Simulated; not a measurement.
# CoF3Tl, PBEsol +U: a self-consistent calculation at fixed positions

Program: an electronic-structure code (development build), plane waves with its own PAW datasets. The cell is a known structure type with other elements put in, at an estimated volume. It was generated, and needn't be a real material.

## Input

Lengths are in Å, energies in eV and positions fractional. Keys for the starting density, mixing and convergence are left out.

```yaml
crystal:
  lattice:
    - [4.05528934, 0.0, 0.0]
    - [0.0, 4.05528934, 0.0]
    - [0.0, 0.0, 4.05528934]
  atoms:
    - { symbol: Co, position: [0.0, 0.0, 0.0], spin: 3.0 }
    - { symbol: F, position: [0.5, 0.0, 0.0] }
    - { symbol: F, position: [0.0, 0.5, 0.0] }
    - { symbol: F, position: [0.0, 0.0, 0.5] }
    - { symbol: Tl, position: [0.5, 0.5, 0.5] }
kpoints:
  mp_grid: { grid: [5, 5, 5], shift: [0.0, 0.0, 0.0] }
magnetization:
  spin_polarized: true
scf:
  occupations: { method: gaussian, width: 0.0588 }
hamiltonian:
  pseudopotentials: { kind: paw }
  xc: pbesol
  hubbard:
    projectors: all-electron-ortho-atomic
    sites: [{ species: Co, l: d, u_eff: 2.23 }]
basis:
  ecutwfc: 420
```

## Result

- Free energy: -18789.4683 eV per cell, -3757.8937 eV per atom (its zero depends on the PAW datasets)
- Energy extrapolated to zero smearing: -18789.4683 eV per cell
- Valence electrons: 51
- k-points at the start of the run: 63 (the crystal's symmetry wasn't imposed)
- Spin: collinear
- Total spin moment of the cell: about 3.0 μB

Electrons near each atom are the smooth valence density's integral over a sphere (radii in Å: Co 1.39, F 0.96, Tl 1.40). The spheres may overlap, only waves up to 11 Å⁻¹ are summed, and the values aren't ionic charges. The spin moments are the program's own, from other spheres that don't overlap.

| Atom | Electrons | Spin moment, μB |
|---|---|---|
| Co 1 | 16.54 | 2.59 |
| F 2 | 6.71 | 0.07 |
| F 3 | 6.71 | 0.07 |
| F 4 | 6.71 | 0.07 |
| Tl 5 | 11.18 | 0.00 |

Eigenvalues of the Hubbard occupation matrices (spin up; spin down):

- Co 1 3d: 1.00 1.00 1.00 1.00 1.00; 0.05 0.10 0.10 0.99 0.99

Long-wave Fourier components of the smooth valence density, as its integral over the cell times exp(-iG·r), in electrons:

| h k l | d, Å | Re | Im |
|---|---|---|---|
| 0 0 1 | 4.055 | 11.2 | 0.00 |
| 0 1 0 | 4.055 | 11.2 | 0.00 |
| 1 0 0 | 4.055 | 11.2 | 0.00 |
| 0 1 1 | 2.868 | 13.4 | 0.00 |
| 0 1 -1 | 2.868 | 13.3 | 0.00 |
| 1 0 1 | 2.868 | 13.4 | 0.00 |
| 1 0 -1 | 2.868 | 13.3 | 0.00 |
| 1 1 0 | 2.868 | 13.4 | 0.00 |
| 1 -1 0 | 2.868 | 13.3 | 0.00 |
| 1 1 1 | 2.341 | -8.11 | 0.00 |
| 1 1 -1 | 2.341 | -8.15 | 0.00 |
| 1 -1 1 | 2.341 | -8.15 | 0.00 |
| 1 -1 -1 | 2.341 | -8.15 | 0.00 |
| 0 0 2 | 2.028 | 25.7 | 0.00 |

This state isn't known to be the ground state.
